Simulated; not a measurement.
# Mn2Se2, PBEsol: a self-consistent calculation at fixed positions

Program: an electronic-structure code (development build), plane waves with its own PAW datasets. The cell is a known structure type with other elements put in, at an estimated volume. It was generated, and needn't be a real material.

## Input

Lengths are in Å, energies in eV and positions fractional. Keys for the starting density, mixing and convergence are left out.

```yaml
crystal:
  lattice:
    - [3.60787635, 0.0, 0.0]
    - [0.0, 3.60787635, 0.0]
    - [0.0, 0.0, 6.4128735]
  atoms:
    - { symbol: Mn, position: [0.0, 0.5, 0.19] }
    - { symbol: Mn, position: [0.5, 0.0, 0.81] }
    - { symbol: Se, position: [0.0, 0.5, 0.69] }
    - { symbol: Se, position: [0.5, 0.0, 0.31] }
kpoints:
  mp_grid: { grid: [5, 5, 3], shift: [0.0, 0.0, 0.5] }
magnetization:
  spin_polarized: false
scf:
  occupations: { method: fermi_dirac, width: 0.0315 }
hamiltonian:
  pseudopotentials: { kind: paw }
  xc: pbesol
basis:
  ecutwfc: 420
```

## Result

- Free energy: -18582.1245 eV per cell, -4645.5311 eV per atom (its zero depends on the PAW datasets)
- Energy extrapolated to zero smearing: -18582.0947 eV per cell
- Valence electrons: 62
- k-points at the start of the run: 12
- Spin: not polarised

Electrons near each atom are the smooth valence density's integral over a sphere (radii in Å: Mn 1.40, Se 1.40). The spheres may overlap, only waves up to 11 Å⁻¹ are summed, and the values aren't ionic charges.

| Atom | Electrons |
|---|---|
| Mn 1 | 14.00 |
| Mn 2 | 14.00 |
| Se 3 | 14.83 |
| Se 4 | 14.83 |

Long-wave Fourier components of the smooth valence density, as its integral over the cell times exp(-iG·r), in electrons:

| h k l | d, Å | Re | Im |
|---|---|---|---|
| 0 0 1 | 6.413 | -0.65 | 0.00 |
| 0 0 2 | 3.206 | -32.1 | 0.00 |
| 0 1 1 | 3.144 | 0.00 | -0.94 |
| 0 1 -1 | 3.144 | 0.00 | 0.94 |
| 1 0 1 | 3.144 | 0.00 | 0.94 |
| 1 0 -1 | 3.144 | 0.00 | -0.94 |
| 1 1 0 | 2.551 | -37.7 | 0.00 |
| 1 -1 0 | 2.551 | -37.7 | 0.00 |
| 0 1 2 | 2.397 | 0.00 | 24.6 |
| 0 1 -2 | 2.397 | 0.00 | -24.6 |
| 1 0 2 | 2.397 | 0.00 | -24.6 |
| 1 0 -2 | 2.397 | 0.00 | 24.6 |
| 1 1 1 | 2.370 | 0.26 | 0.00 |
| 1 1 -1 | 2.370 | 0.26 | 0.00 |

This state isn't known to be the ground state.
